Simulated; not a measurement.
# MgZr7O16, r2SCAN: a self-consistent calculation at fixed positions

Program: an electronic-structure code (development build), plane waves with its own PAW datasets. The cell is a crystal's, with a point defect. It was generated, and needn't be a real material.

## Input

Lengths are in Å, energies in eV and positions fractional. Keys for the starting density, mixing and convergence are left out.

```yaml
crystal:
  lattice:
    - [0.0, 5.10332042, 5.10332042]
    - [5.10332042, 0.0, 5.10332042]
    - [5.10332042, 5.10332042, 0.0]
  atoms:
    - { symbol: Mg, position: [0.0, 0.0, 0.0] }
    - { symbol: Zr, position: [0.0, 0.0, 0.5] }
    - { symbol: Zr, position: [0.0, 0.5, 0.0] }
    - { symbol: Zr, position: [0.0, 0.5, 0.5] }
    - { symbol: Zr, position: [0.5, 0.0, 0.0] }
    - { symbol: Zr, position: [0.5, 0.0, 0.5] }
    - { symbol: Zr, position: [0.5, 0.5, 0.0] }
    - { symbol: Zr, position: [0.5, 0.5, 0.5] }
    - { symbol: O, position: [0.129781586, 0.129781586, 0.129781586], spin: 0.25 }
    - { symbol: O, position: [0.129781586, 0.129781586, 0.610655242], spin: 0.25 }
    - { symbol: O, position: [0.129781586, 0.610655242, 0.129781586], spin: 0.25 }
    - { symbol: O, position: [0.125, 0.625, 0.625] }
    - { symbol: O, position: [0.610655242, 0.129781586, 0.129781586], spin: 0.25 }
    - { symbol: O, position: [0.625, 0.125, 0.625] }
    - { symbol: O, position: [0.625, 0.625, 0.125] }
    - { symbol: O, position: [0.625, 0.625, 0.625] }
    - { symbol: O, position: [0.375, 0.375, 0.375] }
    - { symbol: O, position: [0.375, 0.375, 0.875] }
    - { symbol: O, position: [0.375, 0.875, 0.375] }
    - { symbol: O, position: [0.389344758, 0.870218414, 0.870218414], spin: 0.25 }
    - { symbol: O, position: [0.875, 0.375, 0.375] }
    - { symbol: O, position: [0.870218414, 0.389344758, 0.870218414], spin: 0.25 }
    - { symbol: O, position: [0.870218414, 0.870218414, 0.389344758], spin: 0.25 }
    - { symbol: O, position: [0.870218414, 0.870218414, 0.870218414], spin: 0.25 }
kpoints:
  mp_grid: { grid: [3, 3, 3], shift: [0.0, 0.0, 0.0] }
magnetization:
  spin_polarized: true
scf:
  occupations: { method: fermi_dirac }
hamiltonian:
  pseudopotentials: { kind: paw }
  xc: r2scan
basis:
  ecutwfc: 500
```

## Result

- Free energy: -40427.8693 eV per cell, -1684.4946 eV per atom (its zero depends on the PAW datasets)
- Energy extrapolated to zero smearing: -40427.7059 eV per cell
- Valence electrons: 190
- k-points at the start of the run: 4
- Spin: collinear, with every site's spin moment under 0.01 μB

Electrons near each atom are the smooth valence density's integral over a sphere (radii in Å: Mg 1.40, Zr 1.40, O 0.95). The spheres may overlap, only waves up to 11 Å⁻¹ are summed, and the values aren't ionic charges.

| Atom | Electrons |
|---|---|
| Mg 1 | 8.99 |
| Zr 2 | 10.14 |
| Zr 3 | 10.14 |
| Zr 4 | 10.14 |
| Zr 5 | 10.14 |
| Zr 6 | 10.14 |
| Zr 7 | 10.14 |
| Zr 8 | 10.10 |
| O 9 | 5.77 |
| O 10 | 5.77 |
| O 11 | 5.77 |
| O 12 | 5.81 |
| O 13 | 5.77 |
| O 14 | 5.81 |
| O 15 | 5.81 |
| O 16 | 5.81 |
| O 17 | 5.81 |
| O 18 | 5.81 |
| O 19 | 5.81 |
| O 20 | 5.77 |
| O 21 | 5.81 |
| O 22 | 5.77 |
| O 23 | 5.77 |
| O 24 | 5.77 |

Long-wave Fourier components of the smooth valence density, as its integral over the cell times exp(-iG·r), in electrons:

| h k l | d, Å | Re | Im |
|---|---|---|---|
| 0 1 0 | 5.893 | -2.06 | 0.00 |
| 1 0 0 | 5.893 | -2.06 | 0.00 |
| 1 1 1 | 5.893 | -2.06 | 0.00 |
| 0 0 1 | 5.893 | -2.06 | 0.00 |
| 0 1 1 | 5.103 | -3.03 | 0.00 |
| 1 0 1 | 5.103 | -3.03 | 0.00 |
| 1 1 0 | 5.103 | -3.03 | 0.00 |
| 1 -1 0 | 3.609 | 0.80 | 0.00 |
| 0 1 -1 | 3.609 | 0.80 | 0.00 |
| 1 0 -1 | 3.609 | 0.80 | 0.00 |
| 1 1 2 | 3.609 | 0.80 | 0.00 |
| 1 2 1 | 3.609 | 0.80 | 0.00 |
| 2 1 1 | 3.609 | 0.80 | 0.00 |
| 0 2 1 | 3.077 | 0.88 | 0.00 |

This state isn't known to be the ground state.
